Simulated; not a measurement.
# Ce4Sb3, PBEsol: a self-consistent calculation at fixed positions

Program: an electronic-structure code (development build), plane waves with its own PAW datasets. The cell is a crystal's, with a point defect. It was generated, and needn't be a real material.

## Input

Lengths are in Å, energies in eV and positions fractional. Keys for the starting density, mixing and convergence are left out.

```yaml
crystal:
  lattice:
    - [-3.239381, -0.099118, 3.308109]
    - [3.178547, -6.4878, 3.445511]
    - [3.513264, 6.624281, 3.383755]
  atoms:
    - { symbol: Ce, position: [0.073445, 0.958722, 0.978218] }
    - { symbol: Ce, position: [0.95489, 0.490453, 0.471929] }
    - { symbol: Ce, position: [0.500188, 0.020947, 0.526494] }
    - { symbol: Ce, position: [0.490051, 0.486033, 0.985265] }
    - { symbol: Sb, position: [0.015248, 0.252641, 0.746463] }
    - { symbol: Sb, position: [0.954592, 0.743503, 0.248538] }
    - { symbol: Sb, position: [0.536779, 0.235645, 0.228586] }
kpoints:
  mp_grid: { grid: [4, 3, 3], shift: [0.5, 0.5, 0.0] }
magnetization:
  spin_polarized: false
scf:
  occupations: { method: fermi_dirac }
  lower_state_search: "off"
hamiltonian:
  pseudopotentials: { kind: paw }
  xc: pbesol
basis:
  ecutwfc: 420
```

## Result

- Free energy: -45166.2860 eV per cell, -6452.3266 eV per atom (its zero depends on the PAW datasets)
- Energy extrapolated to zero smearing: -45165.5794 eV per cell
- Valence electrons: 93
- k-points at the start of the run: 18
- Spin: not polarised

Electrons near each atom are the smooth valence density's integral over a sphere (radii in Å: Ce 1.40, Sb 1.40). The spheres may overlap, only waves up to 11 Å⁻¹ are summed, and the values aren't ionic charges.

| Atom | Electrons |
|---|---|
| Ce 1 | 9.18 |
| Ce 2 | 9.22 |
| Ce 3 | 9.22 |
| Ce 4 | 9.22 |
| Sb 5 | 13.22 |
| Sb 6 | 13.16 |
| Sb 7 | 13.16 |

Long-wave Fourier components of the smooth valence density, as its integral over the cell times exp(-iG·r), in electrons:

| h k l | d, Å | Re | Im |
|---|---|---|---|
| 0 0 1 | 7.831 | 1.83 | -11.5 |
| 0 1 0 | 7.613 | 0.06 | -13.9 |
| 0 1 -1 | 6.549 | -13.4 | -0.74 |
| 0 1 1 | 4.778 | 11.8 | 3.76 |
| 1 0 0 | 4.626 | 10.5 | 3.20 |
| 1 1 0 | 4.030 | -2.99 | 8.65 |
| 0 1 -2 | 4.017 | 3.07 | 14.6 |
| 1 0 -1 | 3.997 | -9.42 | -13.6 |
| 1 0 1 | 3.969 | 5.34 | 4.04 |
| 0 2 -1 | 3.928 | 1.44 | -6.71 |
| 0 0 2 | 3.916 | -7.24 | -0.51 |
| 1 -1 0 | 3.881 | -1.29 | -16.6 |
| 1 1 -1 | 3.858 | -6.03 | 0.55 |
| 0 2 0 | 3.807 | -7.69 | 0.90 |

This state isn't known to be the ground state.
